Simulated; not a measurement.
# KCs, PBE: a self-consistent calculation at fixed positions

Program: an electronic-structure code (development build), plane waves with its own PAW datasets. The cell is a known structure type with other elements put in, at an estimated volume. It was generated, and needn't be a real material.

## Input

Lengths are in Å, energies in eV and positions fractional. Keys for the starting density, mixing and convergence are left out.

```yaml
crystal:
  lattice:
    - [0.0, 3.610197, 3.610197]
    - [3.610197, 0.0, 3.610197]
    - [3.610197, 3.610197, 0.0]
  atoms:
    - { symbol: K, position: [0.0, 0.0, 0.0] }
    - { symbol: Cs, position: [0.5, 0.5, 0.5] }
kpoints:
  mp_grid: { grid: [4, 4, 4], shift: [0.0, 0.0, 0.0] }
magnetization:
  spin_polarized: false
scf:
  occupations: { method: fermi_dirac }
  lower_state_search: "off"
hamiltonian:
  pseudopotentials: { kind: paw }
  xc: pbe
basis:
  ecutwfc: 420
```

## Result

- Free energy: -7207.2476 eV per cell, -3603.6238 eV per atom (its zero depends on the PAW datasets)
- Energy extrapolated to zero smearing: -7207.2060 eV per cell
- Valence electrons: 18
- k-points at the start of the run: 8
- Spin: not polarised

Electrons near each atom are the smooth valence density's integral over a sphere (radii in Å: K 1.40, Cs 1.40). The spheres may overlap, only waves up to 11 Å⁻¹ are summed, and the values aren't ionic charges.

| Atom | Electrons |
|---|---|
| K 1 | 7.87 |
| Cs 2 | 6.70 |

Long-wave Fourier components of the smooth valence density, as its integral over the cell times exp(-iG·r), in electrons:

| h k l | d, Å | Re | Im |
|---|---|---|---|
| 0 0 1 | 4.169 | 1.46 | 0.00 |
| 0 1 0 | 4.169 | 1.46 | 0.00 |
| 1 0 0 | 4.169 | 1.46 | 0.00 |
| 1 1 1 | 4.169 | 1.46 | 0.00 |
| 0 1 1 | 3.610 | 9.70 | 0.00 |
| 1 0 1 | 3.610 | 9.70 | 0.00 |
| 1 1 0 | 3.610 | 9.70 | 0.00 |
| 1 2 1 | 2.553 | 6.29 | 0.00 |
| 2 1 1 | 2.553 | 6.29 | 0.00 |
| 0 1 -1 | 2.553 | 6.29 | 0.00 |
| 1 0 -1 | 2.553 | 6.29 | 0.00 |
| 1 1 2 | 2.553 | 6.29 | 0.00 |
| 1 -1 0 | 2.553 | 6.29 | 0.00 |
| 0 1 2 | 2.177 | 2.37 | 0.00 |

This state isn't known to be the ground state.
